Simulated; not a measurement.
# Ni6C2, PBE: a self-consistent calculation at fixed positions

Program: an electronic-structure code (development build), plane waves with its own PAW datasets. The cell matches entry 1528750 of the Crystallography Open Database, at 0.981 times its volume per atom.

## Input

Lengths are in Å, energies in eV and positions fractional. Keys for the starting density, mixing and convergence are left out.

```yaml
crystal:
  lattice:
    - [4.524068, 0.0, 0.0]
    - [-2.262034, 3.917964, 0.0]
    - [-2.262034, 1.305988, 4.279303]
  atoms:
    - { symbol: Ni, position: [0.5833, 0.75, 0.75] }
    - { symbol: Ni, position: [0.25, 0.0833, 0.75] }
    - { symbol: Ni, position: [0.9167, 0.4167, 0.75] }
    - { symbol: Ni, position: [0.4167, 0.25, 0.25] }
    - { symbol: Ni, position: [0.75, 0.9167, 0.25] }
    - { symbol: Ni, position: [0.0833, 0.5833, 0.25] }
    - { symbol: C, position: [0.0, 0.0, 0.0] }
    - { symbol: C, position: [0.5, 0.5, 0.5] }
kpoints:
  mp_grid: { grid: [5, 5, 4], shift: [0.0, 0.0, 0.5] }
magnetization:
  spin_polarized: false
scf:
  occupations: { method: fermi_dirac, width: 0.018 }
  lower_state_search: "off"
hamiltonian:
  pseudopotentials: { kind: paw }
  xc: pbe
basis:
  ecutwfc: 420
```

## Result

- Free energy: -35539.5953 eV per cell, -4442.4494 eV per atom (its zero depends on the PAW datasets)
- Energy extrapolated to zero smearing: -35539.5909 eV per cell
- Valence electrons: 116
- k-points at the start of the run: 30
- Spin: not polarised

Electrons near each atom are the smooth valence density's integral over a sphere (radii in Å: Ni 1.38, C 1.06). The spheres may overlap, only waves up to 11 Å⁻¹ are summed, and the values aren't ionic charges.

| Atom | Electrons |
|---|---|
| Ni 1 | 18.46 |
| Ni 2 | 18.46 |
| Ni 3 | 18.46 |
| Ni 4 | 18.46 |
| Ni 5 | 18.46 |
| Ni 6 | 18.46 |
| C 7 | 4.40 |
| C 8 | 4.40 |

Long-wave Fourier components of the smooth valence density, as its integral over the cell times exp(-iG·r), in electrons:

| h k l | d, Å | Re | Im |
|---|---|---|---|
| 0 1 1 | 3.344 | 5.12 | 0.00 |
| 1 0 -1 | 3.344 | 5.12 | 0.00 |
| 1 -1 0 | 3.344 | 5.12 | 0.00 |
| 1 0 1 | 2.483 | 3.55 | 0.00 |
| 1 -1 -2 | 2.483 | 3.55 | 0.00 |
| 0 1 -1 | 2.483 | 3.55 | 0.00 |
| 1 1 0 | 2.262 | -31.3 | 0.00 |
| 1 -2 -1 | 2.262 | -31.3 | 0.00 |
| 2 -1 -1 | 2.262 | -31.3 | 0.00 |
| 0 0 2 | 2.140 | -63.4 | 0.00 |
| 1 1 1 | 2.000 | 54.3 | 0.00 |
| 1 -2 -2 | 2.000 | -54.3 | 0.00 |
| 2 -1 0 | 2.000 | -54.3 | 0.00 |
| 2 -1 -2 | 2.000 | 54.3 | 0.00 |

This state isn't known to be the ground state.
